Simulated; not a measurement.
# Li2PbSiS4, a composed functional: a self-consistent calculation at fixed positions

Program: an electronic-structure code (development build), plane waves with its own PAW datasets. The cell is strained, with displaced atoms. It was generated, and needn't be a real material.

## Input

Lengths are in Å, energies in eV and positions fractional. Keys for the starting density, mixing and convergence are left out.

```yaml
crystal:
  lattice:
    - [-3.138419, 3.051339, 3.737169]
    - [3.145708, -3.043026, 3.736313]
    - [3.273445, 3.178052, -3.730223]
  atoms:
    - { symbol: Li, position: [0.767422, 0.232389, 0.460757] }
    - { symbol: Li, position: [0.286699, 0.761782, 0.545339] }
    - { symbol: Pb, position: [0.500481, 0.517058, 0.03933] }
    - { symbol: Si, position: [0.03759, 0.050087, 0.069121] }
    - { symbol: S, position: [0.357845, 0.311415, 0.366429] }
    - { symbol: S, position: [0.652885, 0.04239, 0.035302] }
    - { symbol: S, position: [0.96183, 0.968772, 0.588558] }
    - { symbol: S, position: [0.02536, 0.636976, 0.964894] }
kpoints:
  mp_grid: { grid: [4, 4, 4], shift: [0.5, 0.0, 0.5] }
magnetization:
  spin_polarized: false
scf:
  occupations: { method: methfessel_paxton, width: 0.0466 }
  lower_state_search: "off"
hamiltonian:
  pseudopotentials: { kind: paw }
  xc: { exchange: r2scan, correlation: pbesol }
basis:
  ecutwfc: 500
```

## Result

- Free energy: -16628.2955 eV per cell, -2078.5369 eV per atom (its zero depends on the PAW datasets)
- Energy extrapolated to zero smearing: -16628.2955 eV per cell
- Valence electrons: 48
- k-points at the start of the run: 32
- Spin: not polarised

Electrons near each atom are the smooth valence density's integral over a sphere (radii in Å: Li 1.40, Pb 1.40, Si 1.40, S 1.32). The spheres may overlap, only waves up to 11 Å⁻¹ are summed, and the values aren't ionic charges.

| Atom | Electrons |
|---|---|
| Li 1 | 3.53 |
| Li 2 | 2.76 |
| Pb 3 | 11.83 |
| Si 4 | 4.48 |
| S 5 | 5.88 |
| S 6 | 5.60 |
| S 7 | 5.39 |
| S 8 | 5.46 |

Long-wave Fourier components of the smooth valence density, as its integral over the cell times exp(-iG·r), in electrons:

| h k l | d, Å | Re | Im |
|---|---|---|---|
| 0 1 0 | 4.872 | -3.67 | -0.65 |
| 1 0 -1 | 4.863 | -6.78 | -3.62 |
| 1 0 0 | 4.788 | -5.06 | 0.14 |
| 0 1 -1 | 4.778 | -4.12 | 1.07 |
| 0 0 1 | 4.566 | 9.38 | -4.23 |
| 1 -1 0 | 4.375 | 9.33 | 0.95 |
| 1 1 -1 | 3.737 | 0.14 | 1.60 |
| 1 -1 -1 | 3.207 | 2.97 | 3.66 |
| 1 -1 1 | 3.113 | 3.85 | -2.39 |
| 1 1 0 | 2.896 | 10.3 | 6.06 |
| 1 1 -2 | 2.888 | 11.3 | 10.4 |
| 2 0 -1 | 2.842 | 10.2 | -7.39 |
| 0 2 -1 | 2.841 | 11.5 | -7.18 |
| 0 1 1 | 2.708 | -10.1 | 4.95 |

This state isn't known to be the ground state.
